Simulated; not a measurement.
# W2SrSi2, PBE: a self-consistent calculation at fixed positions

Program: an electronic-structure code (development build), plane waves with its own PAW datasets. The cell is a known structure type with other elements put in, then strained and with its atoms displaced. It was generated, and needn't be a real material.

## Input

Lengths are in Å, energies in eV and positions fractional. Keys for the starting density, mixing and convergence are left out.

```yaml
crystal:
  lattice:
    - [0.039411, 4.204149, -0.01719]
    - [4.158021, 0.039411, 0.012425]
    - [2.084284, 2.141747, -4.692267]
  atoms:
    - { symbol: W, position: [0.717875, 0.247485, 0.514011] }
    - { symbol: W, position: [0.297623, 0.742736, 0.455382] }
    - { symbol: Sr, position: [0.004802, 0.980011, 0.061945] }
    - { symbol: Si, position: [0.403046, 0.396438, 0.193983] }
    - { symbol: Si, position: [0.647416, 0.668622, 0.758264] }
kpoints:
  mp_grid: { grid: [5, 5, 4], shift: [0.5, 0.5, 0.5] }
magnetization:
  spin_polarized: false
scf:
  occupations: { method: fermi_dirac }
  lower_state_search: "off"
hamiltonian:
  pseudopotentials: { kind: paw }
  xc: pbe
basis:
  ecutwfc: 420
```

## Result

- Free energy: -25581.7432 eV per cell, -5116.3486 eV per atom (its zero depends on the PAW datasets)
- Energy extrapolated to zero smearing: -25581.6867 eV per cell
- Valence electrons: 46
- k-points at the start of the run: 50
- Spin: not polarised

Electrons near each atom are the smooth valence density's integral over a sphere (radii in Å: W 1.40, Sr 1.40, Si 1.40). The spheres may overlap, only waves up to 11 Å⁻¹ are summed, and the values aren't ionic charges.

| Atom | Electrons |
|---|---|
| W 1 | 12.80 |
| W 2 | 12.80 |
| Sr 3 | 8.46 |
| Si 4 | 4.33 |
| Si 5 | 4.38 |

Long-wave Fourier components of the smooth valence density, as its integral over the cell times exp(-iG·r), in electrons:

| h k l | d, Å | Re | Im |
|---|---|---|---|
| 0 0 1 | 4.690 | -13.3 | -4.54 |
| 1 0 1 | 3.848 | 3.61 | -2.39 |
| 1 0 0 | 3.824 | -1.34 | 0.49 |
| 0 1 0 | 3.809 | 3.25 | 1.27 |
| 0 1 1 | 3.792 | 6.13 | -0.90 |
| 1 1 1 | 2.984 | -8.04 | -3.02 |
| 1 -1 0 | 2.928 | -7.19 | 0.55 |
| 1 1 2 | 2.519 | 14.8 | -0.24 |
| 1 0 2 | 2.519 | 4.34 | -2.34 |
| 1 1 0 | 2.516 | 14.8 | 0.16 |
| 0 1 -1 | 2.506 | 1.95 | 1.52 |
| 1 0 -1 | 2.499 | 8.81 | 0.29 |
| 1 -1 1 | 2.495 | 14.6 | -1.61 |
| 0 1 2 | 2.491 | -0.96 | -3.10 |

This state isn't known to be the ground state.
